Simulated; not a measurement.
# Ba16O16, PBE +U: a self-consistent calculation at fixed positions

Program: an electronic-structure code (development build), plane waves with its own PAW datasets. The cell is a crystal's, with a point defect. It was generated, and needn't be a real material.

## Input

Lengths are in Å, energies in eV and positions fractional. Keys for the starting density, mixing and convergence are left out.

```yaml
crystal:
  lattice:
    - [-5.60600291, 5.60600291, 5.60600291]
    - [5.60600291, -5.60600291, 5.60600291]
    - [5.60600291, 5.60600291, -5.60600291]
  atoms:
    - { symbol: Ba, position: [0.988736064, 0.988736064, 0.0] }
    - { symbol: Ba, position: [0.988736064, 0.25, 0.738736064] }
    - { symbol: Ba, position: [0.0, 0.5, 0.5] }
    - { symbol: Ba, position: [0.0, 0.75, 0.25] }
    - { symbol: Ba, position: [0.25, 0.988736064, 0.738736064] }
    - { symbol: Ba, position: [0.25, 0.25, 0.5] }
    - { symbol: Ba, position: [0.25, 0.511263936, 0.261263936] }
    - { symbol: Ba, position: [0.25, 0.75, 0.0] }
    - { symbol: Ba, position: [0.5, 0.0, 0.5] }
    - { symbol: Ba, position: [0.511263936, 0.25, 0.261263936] }
    - { symbol: Ba, position: [0.511263936, 0.511263936, 0.0] }
    - { symbol: Ba, position: [0.5, 0.75, 0.75] }
    - { symbol: Ba, position: [0.75, 0.0, 0.25] }
    - { symbol: Ba, position: [0.75, 0.25, 0.0] }
    - { symbol: Ba, position: [0.75, 0.5, 0.75] }
    - { symbol: Ba, position: [0.75, 0.75, 0.5] }
    - { symbol: O, position: [0.5, 0.5, 0.5] }
    - { symbol: O, position: [0.5, 0.75, 0.25] }
    - { symbol: O, position: [0.5, 0.0, 0.0] }
    - { symbol: O, position: [0.5, 0.25, 0.75] }
    - { symbol: O, position: [0.75, 0.5, 0.25] }
    - { symbol: O, position: [0.75, 0.75, 0.0] }
    - { symbol: O, position: [0.75, 0.0, 0.75] }
    - { symbol: O, position: [0.75, 0.25, 0.5] }
    - { symbol: O, position: [0.0, 0.5, 0.0] }
    - { symbol: O, position: [0.0, 0.75, 0.75] }
    - { symbol: O, position: [0.0, 0.0, 0.5] }
    - { symbol: O, position: [0.0, 0.25, 0.25] }
    - { symbol: O, position: [0.25, 0.5, 0.75] }
    - { symbol: O, position: [0.25, 0.75, 0.5] }
    - { symbol: O, position: [0.25, 0.0, 0.25] }
    - { symbol: O, position: [0.25, 0.25, 0.0], spin: 1.0 }
kpoints:
  mp_grid: { grid: [3, 3, 3], shift: [0.0, 0.0, 0.0] }
magnetization:
  spin_polarized: true
scf:
  occupations: { method: gaussian, width: 0.0463 }
hamiltonian:
  pseudopotentials: { kind: paw }
  xc: pbe
  hubbard:
    projectors: all-electron-ortho-atomic
    sites: [{ species: O, l: p, u_eff: 7.79 }]
basis:
  ecutwfc: 420
total_charge: 1
```

## Result

- Free energy: -104291.8325 eV per cell, -3259.1198 eV per atom (its zero depends on the PAW datasets)
- Energy extrapolated to zero smearing: -104291.8325 eV per cell
- Valence electrons: 255
- k-points at the start of the run: 14 (the crystal's symmetry wasn't imposed)
- Spin: collinear

Electrons near each atom are the smooth valence density's integral over a sphere (radii in Å: Ba 1.40, O 0.95). The spheres may overlap, only waves up to 11 Å⁻¹ are summed, and the values aren't ionic charges. The spin moments are the program's own, from other spheres that don't overlap.

| Atom | Electrons | Spin moment, μB |
|---|---|---|
| Ba 1 | 7.36 | 0.00 |
| Ba 2 | 7.36 | 0.00 |
| Ba 3 | 7.36 | 0.00 |
| Ba 4 | 7.36 | 0.00 |
| Ba 5 | 7.36 | 0.00 |
| Ba 6 | 7.36 | 0.00 |
| Ba 7 | 7.36 | 0.00 |
| Ba 8 | 7.36 | 0.00 |
| Ba 9 | 7.36 | 0.00 |
| Ba 10 | 7.36 | 0.00 |
| Ba 11 | 7.36 | 0.00 |
| Ba 12 | 7.36 | 0.00 |
| Ba 13 | 7.36 | 0.00 |
| Ba 14 | 7.36 | 0.00 |
| Ba 15 | 7.36 | 0.00 |
| Ba 16 | 7.36 | 0.00 |
| O 17 | 5.67 | 0.00 |
| O 18 | 5.67 | 0.00 |
| O 19 | 5.67 | 0.00 |
| O 20 | 5.67 | 0.00 |
| O 21 | 5.67 | 0.00 |
| O 22 | 5.69 | 0.00 |
| O 23 | 5.67 | 0.00 |
| O 24 | 5.69 | 0.01 |
| O 25 | 5.67 | 0.00 |
| O 26 | 5.67 | 0.00 |
| O 27 | 5.67 | 0.00 |
| O 28 | 5.67 | 0.00 |
| O 29 | 5.67 | 0.00 |
| O 30 | 5.69 | 0.01 |
| O 31 | 5.67 | 0.00 |
| O 32 | 5.43 | 0.93 |

Long-wave Fourier components of the smooth valence density, as its integral over the cell times exp(-iG·r), in electrons:

| h k l | d, Å | Re | Im |
|---|---|---|---|
| 0 0 1 | 7.928 | -2.55 | 0.00 |
| 0 1 0 | 7.928 | 0.00 | 2.59 |
| 0 1 -1 | 7.928 | 0.00 | 2.59 |
| 1 0 0 | 7.928 | 0.00 | 2.59 |
| 1 0 -1 | 7.928 | 0.00 | 2.59 |
| 1 -1 0 | 7.928 | -2.58 | 0.00 |
| 1 1 -1 | 5.606 | 0.40 | 0.00 |
| 1 -1 1 | 5.606 | -0.34 | 0.00 |
| 1 -1 -1 | 5.606 | -0.34 | 0.00 |
| 0 1 1 | 4.577 | 0.00 | 1.82 |
| 0 1 -2 | 4.577 | 0.00 | 1.82 |
| 0 2 -1 | 4.577 | 1.93 | 0.00 |
| 1 0 1 | 4.577 | 0.00 | 1.82 |
| 1 0 -2 | 4.577 | 0.00 | 1.82 |

This state isn't known to be the ground state.
